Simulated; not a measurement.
# S8Tl4Au2P2, a composed functional: a self-consistent calculation at fixed positions

Program: an electronic-structure code (development build), plane waves with its own PAW datasets. The cell is a known structure type with other elements put in, at an estimated volume, with no exact symmetry. It was generated, and needn't be a real material.

## Input

Lengths are in Å, energies in eV and positions fractional. Keys for the starting density, mixing and convergence are left out.

```yaml
crystal:
  lattice:
    - [6.46381239, -0.01454024, -0.02733646]
    - [-0.01501269, 6.72548245, -0.01083004]
    - [-0.65493812, -0.0135089, 9.44701762]
  atoms:
    - { symbol: S, position: [0.863217, 0.481423, 0.232731] }
    - { symbol: S, position: [0.13001, 0.988513, 0.769622] }
    - { symbol: S, position: [0.145331, 0.538537, 0.787906] }
    - { symbol: S, position: [0.870836, 0.974544, 0.243362] }
    - { symbol: Tl, position: [0.413693, 0.212941, 0.133901] }
    - { symbol: Tl, position: [0.580186, 0.759769, 0.853587] }
    - { symbol: S, position: [0.307465, 0.237628, 0.497601] }
    - { symbol: S, position: [0.699617, 0.745622, 0.479574] }
    - { symbol: Au, position: [0.986428, 0.519244, 0.010868] }
    - { symbol: Au, position: [0.019389, 0.011821, 0.014001] }
    - { symbol: P, position: [0.256278, 0.264876, 0.743242] }
    - { symbol: P, position: [0.748209, 0.729515, 0.273725] }
    - { symbol: Tl, position: [0.78774, 0.312295, 0.549866] }
    - { symbol: Tl, position: [0.172384, 0.779017, 0.444551] }
    - { symbol: S, position: [0.59331, 0.259292, 0.818985] }
    - { symbol: S, position: [0.42777, 0.767317, 0.149655] }
kpoints:
  mp_grid: { grid: [3, 3, 2], shift: [0.5, 0.0, 0.5] }
magnetization:
  spin_polarized: false
scf:
  occupations: { method: fermi_dirac }
  lower_state_search: "off"
hamiltonian:
  pseudopotentials: { kind: paw }
  xc: { exchange: rpw86, correlation: pbe }
basis:
  ecutwfc: 420
```

## Result

- Free energy: -81436.2339 eV per cell, -5089.7646 eV per atom (its zero depends on the PAW datasets)
- Energy extrapolated to zero smearing: -81436.2288 eV per cell
- Valence electrons: 148
- k-points at the start of the run: 9
- Spin: not polarised

Electrons near each atom are the smooth valence density's integral over a sphere (radii in Å: S 1.32, Tl 1.40, Au 1.40, P 1.39). The spheres may overlap, only waves up to 11 Å⁻¹ are summed, and the values aren't ionic charges.

| Atom | Electrons |
|---|---|
| S 1 | 5.73 |
| S 2 | 5.41 |
| S 3 | 5.47 |
| S 4 | 5.72 |
| Tl 5 | 11.13 |
| Tl 6 | 11.13 |
| S 7 | 5.14 |
| S 8 | 5.46 |
| Au 9 | 17.82 |
| Au 10 | 17.75 |
| P 11 | 5.05 |
| P 12 | 6.07 |
| Tl 13 | 11.16 |
| Tl 14 | 11.17 |
| S 15 | 5.23 |
| S 16 | 5.23 |

Long-wave Fourier components of the smooth valence density, as the integral over the cell of the density times exp(-iG·r), in electrons:

| h k l | d, Å | Re | Im |
|---|---|---|---|
| 0 0 1 | 9.444 | 24.8 | -3.00 |
| 0 1 0 | 6.725 | 0.83 | 3.53 |
| 1 0 0 | 6.446 | 23.0 | 0.46 |
| 1 0 -1 | 5.516 | 11.3 | 1.03 |
| 0 1 -1 | 5.487 | -1.94 | 4.35 |
| 0 1 1 | 5.470 | 8.40 | -3.12 |
| 1 0 1 | 5.151 | 16.6 | -7.53 |
| 0 0 2 | 4.722 | 24.2 | -1.75 |
| 1 -1 0 | 4.665 | -0.44 | -13.5 |
| 1 1 0 | 4.643 | -3.98 | -6.31 |
| 1 -1 -1 | 4.269 | 18.1 | 4.39 |
| 1 1 -1 | 4.261 | -18.7 | -3.29 |
| 1 -1 1 | 4.100 | 0.34 | 2.24 |
| 1 1 1 | 4.079 | -7.07 | 2.25 |

This state isn't known to be the ground state.
